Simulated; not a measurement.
# ZnLi3, a composed functional: a self-consistent calculation at fixed positions

Program: an electronic-structure code (development build), plane waves with its own PAW datasets. The cell is a crystal's, with a point defect. It was generated, and needn't be a real material.

## Input

Lengths are in Å, energies in eV and positions fractional. Keys for the starting density, mixing and convergence are left out.

```yaml
crystal:
  lattice:
    - [-0.008657, 3.110144, 3.109673]
    - [3.09601, -0.014991, 3.116007]
    - [3.081712, 3.10218, -0.000694]
  atoms:
    - { symbol: Zn, position: [0.486371, 0.513589, 0.533886] }
    - { symbol: Li, position: [0.778805, 0.750282, 0.725851] }
    - { symbol: Li, position: [0.015383, 0.997993, 0.997188] }
    - { symbol: Li, position: [0.256668, 0.240618, 0.244447] }
kpoints:
  mp_grid: { grid: [5, 5, 5], shift: [0.0, 0.5, 0.5] }
magnetization:
  spin_polarized: false
scf:
  occupations: { method: fermi_dirac }
  lower_state_search: "off"
hamiltonian:
  pseudopotentials: { kind: paw }
  xc:
    exchange: { pbe: { weight: 1.0, kappa: 1.034, mu: 0.121 } }
    correlation: pbe
basis:
  ecutwfc: 420
```

## Result

- Free energy: -3883.3030 eV per cell, -970.8257 eV per atom (its zero depends on the PAW datasets)
- Energy extrapolated to zero smearing: -3883.2797 eV per cell
- Valence electrons: 21
- k-points at the start of the run: 63
- Spin: not polarised

Electrons near each atom are the smooth valence density's integral over a sphere (radii in Å: Zn 1.40, Li 1.40). The spheres may overlap, only waves up to 11 Å⁻¹ are summed, and the values aren't ionic charges.

| Atom | Electrons |
|---|---|
| Zn 1 | 11.16 |
| Li 2 | 2.81 |
| Li 3 | 2.68 |
| Li 4 | 2.79 |

Long-wave Fourier components of the smooth valence density, as its integral over the cell times exp(-iG·r), in electrons:

| h k l | d, Å | Re | Im |
|---|---|---|---|
| 0 1 0 | 3.601 | -7.04 | 0.82 |
| 1 0 0 | 3.591 | -6.87 | -1.03 |
| 0 0 1 | 3.579 | -7.21 | 1.98 |
| 1 1 1 | 3.578 | -7.14 | 1.82 |
| 1 0 1 | 3.114 | 6.58 | -1.16 |
| 1 1 0 | 3.113 | 6.68 | 0.16 |
| 0 1 1 | 3.093 | 6.30 | -2.92 |
| 0 1 -1 | 2.204 | 11.4 | 0.66 |
| 1 -1 0 | 2.203 | 11.3 | 0.57 |
| 2 1 1 | 2.199 | 11.4 | -1.42 |
| 1 2 1 | 2.196 | 11.2 | -1.97 |
| 1 0 -1 | 2.192 | 11.1 | 1.21 |
| 1 1 2 | 2.186 | 10.8 | -2.57 |
| 1 -1 1 | 1.882 | -4.64 | 0.13 |

This state isn't known to be the ground state.
